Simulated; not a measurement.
# KErTe2, PBE: a self-consistent calculation at fixed positions

Program: an electronic-structure code (development build), plane waves with its own PAW datasets. The cell is strained, with displaced atoms. It was generated, and needn't be a real material.

## Input

Lengths are in Å, energies in eV and positions fractional. Keys for the starting density, mixing and convergence are left out.

```yaml
crystal:
  lattice:
    - [2.094521, 3.857268, -0.052572]
    - [-2.10873, 3.865472, -0.050017]
    - [4.9e-05, -2.682899, 7.845615]
  atoms:
    - { symbol: K, position: [0.438611, 0.47226, 0.435552] }
    - { symbol: Er, position: [0.983349, 0.023266, 0.002006] }
    - { symbol: Te, position: [0.255931, 0.185243, 0.769509] }
    - { symbol: Te, position: [0.721361, 0.73527, 0.204288] }
kpoints:
  mp_grid: { grid: [5, 5, 3], shift: [0.0, 0.5, 0.0] }
magnetization:
  spin_polarized: false
scf:
  occupations: { method: fermi_dirac }
  lower_state_search: "off"
hamiltonian:
  pseudopotentials: { kind: paw }
  xc: pbe
basis:
  ecutwfc: 420
```

## Result

- Free energy: -27587.9952 eV per cell, -6896.9988 eV per atom (its zero depends on the PAW datasets)
- Energy extrapolated to zero smearing: -27587.7026 eV per cell
- Valence electrons: 63
- k-points at the start of the run: 38
- Spin: not polarised

Electrons near each atom are the smooth valence density's integral over a sphere (radii in Å: K 1.40, Er 1.40, Te 1.40). The spheres may overlap, only waves up to 11 Å⁻¹ are summed, and the values aren't ionic charges.

| Atom | Electrons |
|---|---|
| K 1 | 7.93 |
| Er 2 | 20.01 |
| Te 3 | 14.17 |
| Te 4 | 14.35 |

Long-wave Fourier components of the smooth valence density, as its integral over the cell times exp(-iG·r), in electrons:

| h k l | d, Å | Re | Im |
|---|---|---|---|
| 0 0 1 | 7.809 | 18.9 | -2.91 |
| 0 0 2 | 3.905 | 0.14 | 0.55 |
| 1 1 -1 | 3.826 | 5.04 | -2.84 |
| 0 1 0 | 3.646 | 13.6 | -2.51 |
| 1 1 0 | 3.637 | 0.33 | -4.48 |
| 1 0 0 | 3.633 | 8.24 | -0.65 |
| 0 1 -1 | 3.538 | 1.57 | -6.82 |
| 1 0 -1 | 3.530 | 0.19 | 1.98 |
| 1 1 -2 | 3.264 | 38.5 | 1.22 |
| 0 1 1 | 3.110 | 37.4 | 6.82 |
| 1 0 1 | 3.100 | 36.6 | 7.86 |
| 1 1 1 | 2.940 | 8.80 | -5.98 |
| 0 1 -2 | 2.920 | 0.36 | 0.31 |
| 1 0 -2 | 2.917 | 4.22 | 4.36 |

This state isn't known to be the ground state.
